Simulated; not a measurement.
# Fe4Sb2, a composed functional: a self-consistent calculation at fixed positions

Program: an electronic-structure code (development build), plane waves with its own PAW datasets. The cell is a known structure type with other elements put in, then strained and with its atoms displaced. It was generated, and needn't be a real material.

## Input

Lengths are in Å, energies in eV and positions fractional. Keys for the starting density, mixing and convergence are left out.

```yaml
crystal:
  lattice:
    - [4.018909, -0.056404, -0.013919]
    - [-0.056404, 4.001742, 0.05816]
    - [-0.02238, 0.093515, 6.404332]
  atoms:
    - { symbol: Fe, position: [0.991191, 0.999231, 0.979237] }
    - { symbol: Fe, position: [0.49339, 0.482477, 0.003783] }
    - { symbol: Sb, position: [0.447292, 0.901047, 0.713741] }
    - { symbol: Sb, position: [0.978999, 0.528759, 0.295424] }
    - { symbol: Fe, position: [0.485894, 0.998519, 0.261239] }
    - { symbol: Fe, position: [0.038853, 0.457658, 0.746332] }
kpoints:
  mp_grid: { grid: [5, 5, 3], shift: [0.5, 0.0, 0.5] }
magnetization:
  spin_polarized: false
scf:
  occupations: { method: gaussian, width: 0.0898 }
  lower_state_search: "off"
hamiltonian:
  pseudopotentials: { kind: paw }
  xc: { exchange: { rpbe: 0.62, rpw86: 0.38 }, correlation: pbesol }
basis:
  ecutwfc: 420
```

## Result

- Free energy: -31024.3215 eV per cell, -5170.7202 eV per atom (its zero depends on the PAW datasets)
- Energy extrapolated to zero smearing: -31024.2868 eV per cell
- Valence electrons: 94
- k-points at the start of the run: 38
- Spin: not polarised

Electrons near each atom are the smooth valence density's integral over a sphere (radii in Å: Fe 1.40, Sb 1.40). The spheres may overlap, only waves up to 11 Å⁻¹ are summed, and the values aren't ionic charges.

| Atom | Electrons |
|---|---|
| Fe 1 | 15.75 |
| Fe 2 | 15.78 |
| Sb 3 | 13.31 |
| Sb 4 | 13.13 |
| Fe 5 | 15.51 |
| Fe 6 | 15.77 |

Long-wave Fourier components of the smooth valence density, as its integral over the cell times exp(-iG·r), in electrons:

| h k l | d, Å | Re | Im |
|---|---|---|---|
| 0 0 1 | 6.402 | 21.4 | 1.80 |
| 1 0 0 | 4.018 | 0.14 | -6.29 |
| 0 1 0 | 3.999 | -1.31 | 3.58 |
| 0 1 1 | 3.437 | -0.30 | -8.21 |
| 1 0 -1 | 3.413 | -6.33 | -6.99 |
| 1 0 1 | 3.393 | 5.98 | 8.31 |
| 0 1 -1 | 3.349 | 0.84 | 2.25 |
| 0 0 2 | 3.201 | -16.5 | 4.59 |
| 1 -1 0 | 2.875 | -14.9 | 4.25 |
| 1 1 0 | 2.796 | -13.2 | -5.34 |
| 1 -1 -1 | 2.648 | 36.5 | -2.35 |
| 1 -1 1 | 2.598 | 14.9 | 2.15 |
| 1 1 1 | 2.577 | 30.3 | 7.62 |
| 1 1 -1 | 2.547 | 18.9 | -0.55 |

This state isn't known to be the ground state.
